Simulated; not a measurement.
# Sn2S2Te, a composed functional: a self-consistent calculation at fixed positions

Program: an electronic-structure code (development build), plane waves with its own PAW datasets. The cell is a known structure type with other elements put in, then strained and with its atoms displaced. It was generated, and needn't be a real material.

## Input

Lengths are in Å, energies in eV and positions fractional. Keys for the starting density, mixing and convergence are left out.

```yaml
crystal:
  lattice:
    - [4.021822, 0.062341, -0.024795]
    - [-1.956922, 3.25803, -0.021755]
    - [-2.050486, 0.973666, 9.210694]
  atoms:
    - { symbol: Sn, position: [0.413242, 0.550537, 0.200735] }
    - { symbol: Sn, position: [0.627953, 0.405002, 0.801754] }
    - { symbol: S, position: [0.185465, 0.785345, 0.638068] }
    - { symbol: S, position: [0.855555, 0.212459, 0.36836] }
    - { symbol: Te, position: [0.970556, 0.980333, 0.986034] }
kpoints:
  mp_grid: { grid: [3, 3, 1], shift: [0, 0, 0] }
magnetization:
  spin_polarized: false
scf:
  occupations: { method: fermi_dirac, width: 0.0904 }
hamiltonian:
  pseudopotentials: { kind: paw }
  xc:
    exchange: pbe
    correlation: pbe
    exx: { coeff: 0.391, omega: 0.219 }
basis:
  ecutwfc: 420
```

## Result

The hybrid ran on the mesh above. Its free energy and density were then corrected to a 5×6×2 mesh, by adding the change that a PBE run showed between the two meshes.

- Free energy: -20854.0408 eV per cell, -4170.8082 eV per atom (its zero depends on the PAW datasets)
- Valence electrons: 56
- k-points at the start of the run: 5
- Spin: not polarised

Electrons near each atom are the smooth valence density's integral over a sphere (radii in Å: Sn 1.40, S 1.32, Te 1.40). The spheres may overlap, only waves up to 11 Å⁻¹ are summed, and the values aren't ionic charges.

| Atom | Electrons |
|---|---|
| Sn 1 | 12.10 |
| Sn 2 | 12.20 |
| S 3 | 5.18 |
| S 4 | 5.15 |
| Te 5 | 14.34 |

Long-wave Fourier components of the smooth valence density, as its integral over the cell times exp(-iG·r), in electrons:

| h k l | d, Å | Re | Im |
|---|---|---|---|
| 0 0 1 | 9.208 | 15.6 | 1.38 |
| 0 0 2 | 4.604 | -5.94 | 2.50 |
| 1 0 0 | 3.443 | -0.40 | 3.30 |
| 1 0 -1 | 3.391 | 10.3 | 0.92 |
| 1 -1 -1 | 3.357 | -2.40 | 3.07 |
| 1 -1 0 | 3.285 | 12.9 | -0.71 |
| 0 1 0 | 3.272 | -4.04 | -0.87 |
| 0 1 1 | 3.184 | 6.88 | 2.45 |
| 1 0 1 | 3.081 | -2.74 | 4.23 |
| 0 0 3 | 3.069 | 0.23 | 2.53 |
| 1 -1 -2 | 3.037 | -0.39 | 2.13 |
| 0 1 -1 | 2.992 | 1.19 | -1.27 |
| 1 0 -2 | 2.972 | 29.3 | -2.09 |
| 1 -1 1 | 2.885 | 28.7 | -3.61 |

This state isn't known to be the ground state.
